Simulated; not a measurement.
# Ag2BrClN2H6, PBE: a self-consistent calculation at fixed positions

Program: an electronic-structure code (development build), plane waves with its own PAW datasets. The cell is a crystal's, with a point defect. It was generated, and needn't be a real material.

## Input

Lengths are in Å, energies in eV and positions fractional. Keys for the starting density, mixing and convergence are left out.

```yaml
crystal:
  lattice:
    - [4.007942, -0.044323, -0.133476]
    - [-0.06208, 5.934307, 0.21741]
    - [-1.062165, 0.257352, 6.539689]
  atoms:
    - { symbol: Ag, position: [0.676502, 0.243181, 0.041874] }
    - { symbol: Ag, position: [0.354017, 0.758493, 0.962406] }
    - { symbol: Br, position: [0.04075, 0.241309, 0.773028] }
    - { symbol: Cl, position: [0.961932, 0.754948, 0.234706] }
    - { symbol: "N", position: [0.466288, 0.252044, 0.315193] }
    - { symbol: "N", position: [0.540023, 0.751482, 0.675919] }
    - { symbol: H, position: [0.628838, 0.245072, 0.433278] }
    - { symbol: H, position: [0.354318, 0.752439, 0.565685] }
    - { symbol: H, position: [0.341671, 0.398771, 0.312937] }
    - { symbol: H, position: [0.686962, 0.901675, 0.681773] }
    - { symbol: H, position: [0.658773, 0.607575, 0.695186] }
    - { symbol: H, position: [0.342162, 0.090077, 0.315187] }
kpoints:
  mp_grid: { grid: [5, 3, 3], shift: [0.0, 0.5, 0.0] }
magnetization:
  spin_polarized: false
scf:
  occupations: { method: fermi_dirac }
  lower_state_search: "off"
hamiltonian:
  pseudopotentials: { kind: paw }
  xc: pbe
basis:
  ecutwfc: 420
```

## Result

- Free energy: -19910.6259 eV per cell, -1659.2188 eV per atom (its zero depends on the PAW datasets)
- Energy extrapolated to zero smearing: -19910.6259 eV per cell
- Valence electrons: 68
- k-points at the start of the run: 23
- Spin: not polarised

Electrons near each atom are the smooth valence density's integral over a sphere (radii in Å: Ag 1.40, Br 1.40, Cl 1.28, N 1.02, H 0.66). The spheres may overlap, only waves up to 11 Å⁻¹ are summed, and the values aren't ionic charges.

| Atom | Electrons |
|---|---|
| Ag 1 | 18.08 |
| Ag 2 | 17.98 |
| Br 3 | 6.13 |
| Cl 4 | 6.19 |
| N 5 | 5.56 |
| N 6 | 5.58 |
| H 7 | 1.18 |
| H 8 | 1.12 |
| H 9 | 0.96 |
| H 10 | 0.88 |
| H 11 | 1.03 |
| H 12 | 0.85 |

Long-wave Fourier components of the smooth valence density, as its integral over the cell times exp(-iG·r), in electrons:

| h k l | d, Å | Re | Im |
|---|---|---|---|
| 0 0 1 | 6.488 | 28.0 | -0.85 |
| 0 1 0 | 5.921 | 2.19 | 0.37 |
| 0 1 1 | 4.543 | -6.33 | -0.14 |
| 0 1 -1 | 4.221 | 9.18 | -0.48 |
| 1 0 0 | 3.935 | -17.0 | 1.76 |
| 1 0 -1 | 3.694 | -14.0 | 1.96 |
| 1 -1 0 | 3.289 | -19.3 | 1.44 |
| 1 1 0 | 3.265 | 18.5 | -1.47 |
| 0 0 2 | 3.244 | 10.9 | -0.63 |
| 1 -1 -1 | 3.206 | -5.06 | 1.31 |
| 1 0 1 | 3.110 | -4.21 | 0.26 |
| 1 1 -1 | 3.067 | 3.46 | -1.51 |
| 0 2 0 | 2.961 | -38.6 | 0.32 |
| 0 1 2 | 2.937 | -2.66 | -0.17 |

This state isn't known to be the ground state.
